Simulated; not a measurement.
# PrSi2Ru3, BLYP: a self-consistent calculation at fixed positions

Program: an electronic-structure code (development build), plane waves with its own PAW datasets. The cell is a known structure type with other elements put in, then strained and with its atoms displaced. It was generated, and needn't be a real material.

## Input

Lengths are in Å, energies in eV and positions fractional. Keys for the starting density, mixing and convergence are left out.

```yaml
crystal:
  lattice:
    - [5.804192, -0.016605, 0.089914]
    - [-2.916476, 5.149741, -0.037639]
    - [0.048664, 0.004574, 3.147373]
  atoms:
    - { symbol: Pr, position: [0.984102, 0.001256, 0.045636] }
    - { symbol: Si, position: [0.330802, 0.650142, 0.959187] }
    - { symbol: Si, position: [0.738028, 0.388437, 0.090861] }
    - { symbol: Ru, position: [0.52551, 0.02188, 0.50594] }
    - { symbol: Ru, position: [0.439076, 0.487092, 0.5184] }
    - { symbol: Ru, position: [0.045657, 0.550066, 0.479072] }
kpoints:
  mp_grid: { grid: [4, 4, 6], shift: [0.0, 0.0, 0.0] }
magnetization:
  spin_polarized: false
scf:
  occupations: { method: fermi_dirac }
  lower_state_search: "off"
hamiltonian:
  pseudopotentials: { kind: paw }
  xc: blyp
basis:
  ecutwfc: 420
```

## Result

- Free energy: -25908.3554 eV per cell, -4318.0592 eV per atom (its zero depends on the PAW datasets)
- Energy extrapolated to zero smearing: -25908.1557 eV per cell
- Valence electrons: 69
- k-points at the start of the run: 52
- Spin: not polarised

Electrons near each atom are the smooth valence density's integral over a sphere (radii in Å: Pr 1.40, Si 1.40, Ru 1.40). The spheres may overlap, only waves up to 11 Å⁻¹ are summed, and the values aren't ionic charges.

| Atom | Electrons |
|---|---|
| Pr 1 | 10.52 |
| Si 2 | 5.73 |
| Si 3 | 4.56 |
| Ru 4 | 15.36 |
| Ru 5 | 15.85 |
| Ru 6 | 16.18 |

Long-wave Fourier components of the smooth valence density, as its integral over the cell times exp(-iG·r), in electrons:

| h k l | d, Å | Re | Im |
|---|---|---|---|
| 0 1 0 | 5.141 | -6.91 | 1.59 |
| 1 -1 0 | 5.066 | -7.22 | 5.21 |
| 1 0 0 | 5.041 | -4.83 | -5.40 |
| 0 0 1 | 3.146 | -22.3 | -1.89 |
| 1 -2 0 | 2.958 | -2.38 | 0.59 |
| 1 1 0 | 2.944 | -1.35 | 12.4 |
| 2 -1 0 | 2.901 | -0.22 | -4.88 |
| 1 -1 1 | 2.704 | 12.1 | -1.19 |
| 1 0 1 | 2.704 | 13.3 | 0.88 |
| 0 1 1 | 2.687 | 11.8 | -1.32 |
| 0 1 -1 | 2.680 | 11.8 | 0.09 |
| 1 -1 -1 | 2.643 | 13.4 | -2.57 |
| 1 0 -1 | 2.636 | 11.3 | 8.31 |
| 0 2 0 | 2.571 | 27.1 | -5.98 |

This state isn't known to be the ground state.
